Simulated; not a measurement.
# Pd3Li6O6, r2SCAN: a self-consistent calculation at fixed positions

Program: an electronic-structure code (development build), plane waves with its own PAW datasets. The cell is a slab in vacuum. It was generated, and needn't be a real material.

## Input

Lengths are in Å, energies in eV and positions fractional. Keys for the starting density, mixing and convergence are left out.

```yaml
crystal:
  lattice:
    - [5.321752, 0.0, 0.0]
    - [1.353648, -3.542719, 0.0]
    - [0.0, 0.0, 25.3802698]
  atoms:
    - { symbol: Pd, position: [0.124477, 0.946365, 0.40939688] }
    - { symbol: Pd, position: [0.308718, 0.85118, 0.52171086] }
    - { symbol: Pd, position: [0.490391, 0.756261, 0.63630955] }
    - { symbol: Li, position: [0.638001, 0.193705, 0.43726408] }
    - { symbol: Li, position: [0.82711, 0.080661, 0.55273062] }
    - { symbol: Li, position: [0.011932, 0.982439, 0.66509418] }
    - { symbol: Li, position: [0.605568, 0.706258, 0.38025024] }
    - { symbol: Li, position: [0.797495, 0.606016, 0.49154618] }
    - { symbol: Li, position: [0.981523, 0.504321, 0.60547399] }
    - { symbol: O, position: [0.780167, 0.104635, 0.36843346] }
    - { symbol: O, position: [0.959813, 0.016602, 0.48014667] }
    - { symbol: O, position: [0.140564, 0.923575, 0.59394412] }
    - { symbol: O, position: [0.29957, 0.84683, 0.33490582] }
    - { symbol: O, position: [0.474309, 0.756687, 0.44889029] }
    - { symbol: O, position: [0.661092, 0.672697, 0.56279401] }
kpoints:
  mp_grid: { grid: [4, 5, 1], shift: [0.5, 0.5, 0.0] }
magnetization:
  spin_polarized: false
scf:
  occupations: { method: fermi_dirac, width: 0.1229 }
  lower_state_search: "off"
hamiltonian:
  pseudopotentials: { kind: paw }
  xc: r2scan
efield:
  axis: 3
  dipole_correction: true
basis:
  ecutwfc: 500
```

## Result

- Free energy: -25596.2914 eV per cell, -1706.4194 eV per atom (its zero depends on the PAW datasets)
- Energy extrapolated to zero smearing: -25596.0120 eV per cell
- Valence electrons: 108
- k-points at the start of the run: 10
- Spin: not polarised

Electrons near each atom are the smooth valence density's integral over a sphere (radii in Å: Pd 1.40, Li 1.40, O 0.95). The spheres may overlap, only waves up to 11 Å⁻¹ are summed, and the values aren't ionic charges.

| Atom | Electrons |
|---|---|
| Pd 1 | 17.54 |
| Pd 2 | 17.59 |
| Pd 3 | 17.30 |
| Li 4 | 3.75 |
| Li 5 | 3.71 |
| Li 6 | 2.86 |
| Li 7 | 3.69 |
| Li 8 | 3.62 |
| Li 9 | 3.32 |
| O 10 | 5.52 |
| O 11 | 5.74 |
| O 12 | 5.74 |
| O 13 | 5.31 |
| O 14 | 5.74 |
| O 15 | 5.71 |

Long-wave Fourier components of the smooth valence density, as its integral over the cell times exp(-iG·r), in electrons:

| h k l | d, Å | Re | Im |
|---|---|---|---|
| 0 0 1 | 25.380 | -88.1 | 1.69 |
| 0 0 2 | 12.690 | 41.8 | -1.68 |
| 0 0 3 | 8.460 | 2.06 | -0.33 |
| 0 0 4 | 6.345 | -21.4 | 2.91 |
| 0 0 5 | 5.076 | 14.9 | -3.57 |
| 1 0 0 | 4.971 | -7.13 | -16.6 |
| 1 0 1 | 4.878 | 2.15 | 4.05 |
| 1 0 -1 | 4.878 | 6.18 | 23.7 |
| 1 0 2 | 4.629 | 4.04 | 6.58 |
| 1 0 -2 | 4.629 | 0.00 | -22.4 |
| 1 0 3 | 4.286 | -6.01 | -8.55 |
| 1 0 -3 | 4.286 | -5.23 | 14.6 |
| 0 0 6 | 4.230 | 1.77 | 0.33 |
| 1 0 4 | 3.913 | 2.05 | 1.65 |

This state isn't known to be the ground state.
